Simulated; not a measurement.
# Rh4O8P2, a composed functional: a self-consistent calculation at fixed positions

Program: an electronic-structure code (development build), plane waves with its own PAW datasets. The cell is a known structure type with other elements put in, at an estimated volume. It was generated, and needn't be a real material.

## Input

Lengths are in Å, energies in eV and positions fractional. Keys for the starting density, mixing and convergence are left out.

```yaml
crystal:
  lattice:
    - [0.0, 4.34117029, 4.34117029]
    - [4.34117029, 0.0, 4.34117029]
    - [4.34117029, 4.34117029, 0.0]
  atoms:
    - { symbol: Rh, position: [0.625, 0.625, 0.625] }
    - { symbol: Rh, position: [0.125, 0.625, 0.625] }
    - { symbol: Rh, position: [0.625, 0.625, 0.125] }
    - { symbol: Rh, position: [0.625, 0.125, 0.625] }
    - { symbol: O, position: [0.38, 0.38, 0.38] }
    - { symbol: O, position: [0.39, 0.87, 0.87] }
    - { symbol: O, position: [0.38, 0.38, 0.86] }
    - { symbol: O, position: [0.87, 0.39, 0.87] }
    - { symbol: O, position: [0.86, 0.38, 0.38] }
    - { symbol: O, position: [0.87, 0.87, 0.87] }
    - { symbol: O, position: [0.38, 0.86, 0.38] }
    - { symbol: O, position: [0.87, 0.87, 0.39] }
    - { symbol: P, position: [0.0, 0.0, 0.0] }
    - { symbol: P, position: [0.25, 0.25, 0.25] }
kpoints:
  mp_grid: { grid: [4, 4, 4], shift: [0.0, 0.0, 0.0] }
magnetization:
  spin_polarized: false
scf:
  occupations: { method: tetrahedron }
  lower_state_search: "off"
hamiltonian:
  pseudopotentials: { kind: paw }
  xc: { exchange: { slater: 0.71, b88: 0.29 }, correlation: vwn5 }
basis:
  ecutwfc: 420
```

## Result

- Free energy: -31297.0558 eV per cell, -2235.5040 eV per atom (its zero depends on the PAW datasets)
- Valence electrons: 126
- k-points at the start of the run: 8
- Spin: not polarised

Electrons near each atom are the smooth valence density's integral over a sphere (radii in Å: Rh 1.40, O 0.95, P 1.39). The spheres may overlap, only waves up to 11 Å⁻¹ are summed, and the values aren't ionic charges.

| Atom | Electrons |
|---|---|
| Rh 1 | 16.35 |
| Rh 2 | 16.35 |
| Rh 3 | 16.35 |
| Rh 4 | 16.35 |
| O 5 | 5.61 |
| O 6 | 5.61 |
| O 7 | 5.61 |
| O 8 | 5.61 |
| O 9 | 5.61 |
| O 10 | 5.61 |
| O 11 | 5.61 |
| O 12 | 5.61 |
| P 13 | 4.66 |
| P 14 | 4.66 |

Long-wave Fourier components of the smooth valence density, as its integral over the cell times exp(-iG·r), in electrons:

| h k l | d, Å | Re | Im |
|---|---|---|---|
| 0 0 1 | 5.013 | -18.2 | 18.2 |
| 0 1 0 | 5.013 | -18.2 | 18.2 |
| 1 0 0 | 5.013 | -18.2 | 18.2 |
| 1 1 1 | 5.013 | -18.2 | -18.2 |
| 0 1 -1 | 3.070 | 3.37 | 0.00 |
| 1 0 -1 | 3.070 | 3.37 | 0.00 |
| 1 1 2 | 3.070 | 3.37 | 0.00 |
| 1 -1 0 | 3.070 | 3.37 | 0.00 |
| 1 2 1 | 3.070 | 3.37 | 0.00 |
| 2 1 1 | 3.070 | 3.37 | 0.00 |
| 0 1 2 | 2.618 | 14.1 | 14.1 |
| 0 2 1 | 2.618 | 14.1 | 14.1 |
| 1 0 2 | 2.618 | 14.1 | 14.1 |
| 1 1 -1 | 2.618 | 14.1 | -14.1 |

This state isn't known to be the ground state.
